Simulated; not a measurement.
# Li3CaSi2Ba2, PBE: a self-consistent calculation at fixed positions

Program: an electronic-structure code (development build), plane waves with its own PAW datasets. The cell is a crystal's, with a point defect. It was generated, and needn't be a real material.

## Input

Lengths are in Å, energies in eV and positions fractional. Keys for the starting density, mixing and convergence are left out.

```yaml
crystal:
  lattice:
    - [4.869867, 0.014736, 0.003699]
    - [0.020985, 6.950848, -0.034909]
    - [0.004877, -0.032323, 6.413135]
  atoms:
    - { symbol: Li, position: [0.990623, 0.265789, 0.591066] }
    - { symbol: Li, position: [0.030208, 0.758271, 0.593287] }
    - { symbol: Li, position: [0.492936, 0.239806, 0.413629] }
    - { symbol: Ca, position: [0.496651, 0.735563, 0.411848] }
    - { symbol: Si, position: [0.995113, 0.491985, 0.29455] }
    - { symbol: Si, position: [0.494815, 0.019851, 0.718657] }
    - { symbol: Ba, position: [0.975914, 0.992982, 0.10745] }
    - { symbol: Ba, position: [0.490716, 0.48665, 0.889293] }
kpoints:
  mp_grid: { grid: [4, 3, 3], shift: [0.5, 0.5, 0.5] }
magnetization:
  spin_polarized: false
scf:
  occupations: { method: fermi_dirac, width: 0.0508 }
  lower_state_search: "off"
hamiltonian:
  pseudopotentials: { kind: paw }
  xc: pbe
basis:
  ecutwfc: 420
```

## Result

- Free energy: -15602.5868 eV per cell, -1950.3234 eV per atom (its zero depends on the PAW datasets)
- Energy extrapolated to zero smearing: -15602.5669 eV per cell
- Valence electrons: 47
- k-points at the start of the run: 18
- Spin: not polarised

Electrons near each atom are the smooth valence density's integral over a sphere (radii in Å: Li 1.40, Ca 1.40, Si 1.40, Ba 1.40). The spheres may overlap, only waves up to 11 Å⁻¹ are summed, and the values aren't ionic charges.

| Atom | Electrons |
|---|---|
| Li 1 | 2.65 |
| Li 2 | 2.70 |
| Li 3 | 2.68 |
| Ca 4 | 8.57 |
| Si 5 | 3.08 |
| Si 6 | 3.07 |
| Ba 7 | 7.37 |
| Ba 8 | 7.37 |

Long-wave Fourier components of the smooth valence density, as its integral over the cell times exp(-iG·r), in electrons:

| h k l | d, Å | Re | Im |
|---|---|---|---|
| 0 1 0 | 6.950 | -0.71 | 5.10 |
| 0 0 1 | 6.413 | -3.60 | -2.78 |
| 1 0 0 | 4.870 | -5.40 | -0.01 |
| 0 1 -1 | 4.737 | -2.52 | -2.03 |
| 0 1 1 | 4.690 | 4.21 | -6.86 |
| 1 1 0 | 4.000 | 6.93 | -2.94 |
| 1 -1 0 | 3.977 | 5.88 | 4.75 |
| 1 0 1 | 3.881 | 4.66 | -2.47 |
| 1 0 -1 | 3.875 | 3.06 | 4.02 |
| 0 2 0 | 3.475 | -0.32 | 0.05 |
| 1 1 -1 | 3.401 | 8.70 | 4.66 |
| 1 -1 1 | 3.390 | 10.1 | -3.68 |
| 1 1 1 | 3.387 | 4.09 | 4.70 |
| 1 -1 -1 | 3.369 | 4.50 | -2.76 |

This state isn't known to be the ground state.
